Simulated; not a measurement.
# Pd2SmAl3, r2SCAN: a self-consistent calculation at fixed positions

Program: an electronic-structure code (development build), plane waves with its own PAW datasets. The cell is strained, with displaced atoms. It was generated, and needn't be a real material.

## Input

Lengths are in Å, energies in eV and positions fractional. Keys for the starting density, mixing and convergence are left out.

```yaml
crystal:
  lattice:
    - [2.757409, 4.875709, 0.042944]
    - [-2.78459, 4.891402, 0.059222]
    - [-0.01263, 0.045763, 4.363601]
  atoms:
    - { symbol: Pd, position: [0.338868, 0.309085, 0.998161], spin: 1.0 }
    - { symbol: Pd, position: [0.687703, 0.666936, 0.994091], spin: 1.0 }
    - { symbol: Sm, position: [0.992647, 0.003025, 0.008762], spin: 5.0 }
    - { symbol: Al, position: [0.490847, 0.499888, 0.486326] }
    - { symbol: Al, position: [0.508946, 0.988099, 0.496489] }
    - { symbol: Al, position: [0.010347, 0.500575, 0.511245] }
kpoints:
  mp_grid: { grid: [4, 4, 4], shift: [0.0, 0.5, 0.5] }
magnetization:
  spin_polarized: true
scf:
  occupations: { method: fermi_dirac }
hamiltonian:
  pseudopotentials: { kind: paw }
  xc: r2scan
basis:
  ecutwfc: 500
```

## Result

- Free energy: -23855.6334 eV per cell, -3975.9389 eV per atom (its zero depends on the PAW datasets)
- Energy extrapolated to zero smearing: -23855.5637 eV per cell
- Valence electrons: 61
- k-points at the start of the run: 32
- Spin: collinear
- Total spin moment of the cell: about 5.7 μB

Electrons near each atom are the smooth valence density's integral over a sphere (radii in Å: Pd 1.40, Sm 1.40, Al 1.40). The spheres may overlap, only waves up to 11 Å⁻¹ are summed, and the values aren't ionic charges. The spin moments are the program's own, from other spheres that don't overlap.

| Atom | Electrons | Spin moment, μB |
|---|---|---|
| Pd 1 | 17.37 | -0.02 |
| Pd 2 | 17.36 | -0.02 |
| Sm 3 | 13.63 | 5.54 |
| Al 4 | 2.03 | -0.01 |
| Al 5 | 2.13 | -0.02 |
| Al 6 | 2.13 | -0.01 |

Long-wave Fourier components of the smooth valence density, as the integral over the cell of the density times exp(-iG·r), in electrons:

| h k l | d, Å | Re | Im |
|---|---|---|---|
| 1 1 0 | 4.883 | -7.79 | 0.68 |
| 0 1 0 | 4.831 | -2.48 | -1.08 |
| 1 0 0 | 4.808 | -3.24 | 1.60 |
| 0 0 1 | 4.363 | 36.5 | 0.02 |
| 1 1 1 | 3.288 | -4.73 | -0.70 |
| 0 1 1 | 3.263 | -0.96 | -1.87 |
| 1 0 1 | 3.240 | -1.61 | 0.79 |
| 1 0 -1 | 3.223 | -1.06 | 2.06 |
| 1 1 -1 | 3.220 | -5.26 | 1.27 |
| 0 1 -1 | 3.213 | -0.45 | -0.25 |
| 1 2 0 | 2.814 | 29.4 | 1.43 |
| 2 1 0 | 2.800 | 29.3 | -1.41 |
| 1 -1 0 | 2.771 | 29.2 | -2.85 |
| 2 2 0 | 2.441 | 1.95 | 0.47 |

This state isn't known to be the ground state. An open f shell has many self-consistent states, and a run often ends in a higher one.
